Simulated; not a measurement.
# Sr2Cu3S2Pb2, PBE +U: a self-consistent calculation at fixed positions

Program: an electronic-structure code (development build), plane waves with its own PAW datasets. The cell is a known structure type with other elements put in, at an estimated volume. It was generated, and needn't be a real material.

## Input

Lengths are in Å, energies in eV and positions fractional. Keys for the starting density, mixing and convergence are left out.

```yaml
crystal:
  lattice:
    - [0.0, 4.33851, 0.0]
    - [4.33851, 0.0, 0.0]
    - [2.169255, 2.169255, -10.081224]
  atoms:
    - { symbol: Sr, position: [0.5921, 0.5921, 0.8158] }
    - { symbol: Sr, position: [0.4079, 0.4079, 0.1842] }
    - { symbol: Cu, position: [0.0, 0.0, 0.0] }
    - { symbol: S, position: [0.171, 0.171, 0.658] }
    - { symbol: S, position: [0.829, 0.829, 0.342] }
    - { symbol: Cu, position: [0.25, 0.75, 0.5] }
    - { symbol: Cu, position: [0.75, 0.25, 0.5] }
    - { symbol: Pb, position: [0.0, 0.5, 0.0] }
    - { symbol: Pb, position: [0.5, 0.0, 0.0] }
kpoints:
  mp_grid: { grid: [4, 4, 2], shift: [0.5, 0.5, 0.5] }
magnetization:
  spin_polarized: true
scf:
  occupations: { method: cold, width: 0.1754 }
hamiltonian:
  pseudopotentials: { kind: paw }
  xc: pbe
  hubbard:
    projectors: all-electron-ortho-atomic
    sites: [{ species: Cu, l: d, u_eff: 4.8 }]
    double_counting: amf
basis:
  ecutwfc: 420
```

## Result

- Free energy: -52573.9294 eV per cell, -5841.5477 eV per atom (its zero depends on the PAW datasets)
- Energy extrapolated to zero smearing: -52573.9320 eV per cell
- Valence electrons: 117
- k-points at the start of the run: 10
- Spin: collinear, with every site's spin moment under 0.01 μB

Electrons near each atom are the smooth valence density's integral over a sphere (radii in Å: Sr 1.40, Cu 1.40, S 1.32, Pb 1.40). The spheres may overlap, only waves up to 11 Å⁻¹ are summed, and the values aren't ionic charges.

| Atom | Electrons |
|---|---|
| Sr 1 | 8.27 |
| Sr 2 | 8.27 |
| Cu 3 | 20.17 |
| S 4 | 5.13 |
| S 5 | 5.13 |
| Cu 6 | 18.11 |
| Cu 7 | 18.11 |
| Pb 8 | 12.92 |
| Pb 9 | 12.92 |

Long-wave Fourier components of the smooth valence density, as its integral over the cell times exp(-iG·r), in electrons:

| h k l | d, Å | Re | Im |
|---|---|---|---|
| 0 0 1 | 10.081 | 8.95 | 0.00 |
| 0 0 2 | 5.041 | 59.7 | 0.00 |
| 0 1 0 | 4.241 | 9.53 | 0.00 |
| 0 1 1 | 4.241 | 9.53 | 0.00 |
| 1 0 0 | 4.241 | 9.53 | 0.00 |
| 1 0 1 | 4.241 | 9.53 | 0.00 |
| 0 1 2 | 3.645 | 10.5 | 0.00 |
| 0 1 -1 | 3.645 | 10.5 | 0.00 |
| 1 0 2 | 3.645 | 10.5 | 0.00 |
| 1 0 -1 | 3.645 | 10.5 | 0.00 |
| 0 0 3 | 3.360 | -2.40 | 0.00 |
| 1 1 1 | 3.068 | -15.2 | 0.00 |
| 1 -1 0 | 3.068 | -15.2 | 0.00 |
| 0 1 3 | 2.954 | 26.3 | 0.00 |

This state isn't known to be the ground state.
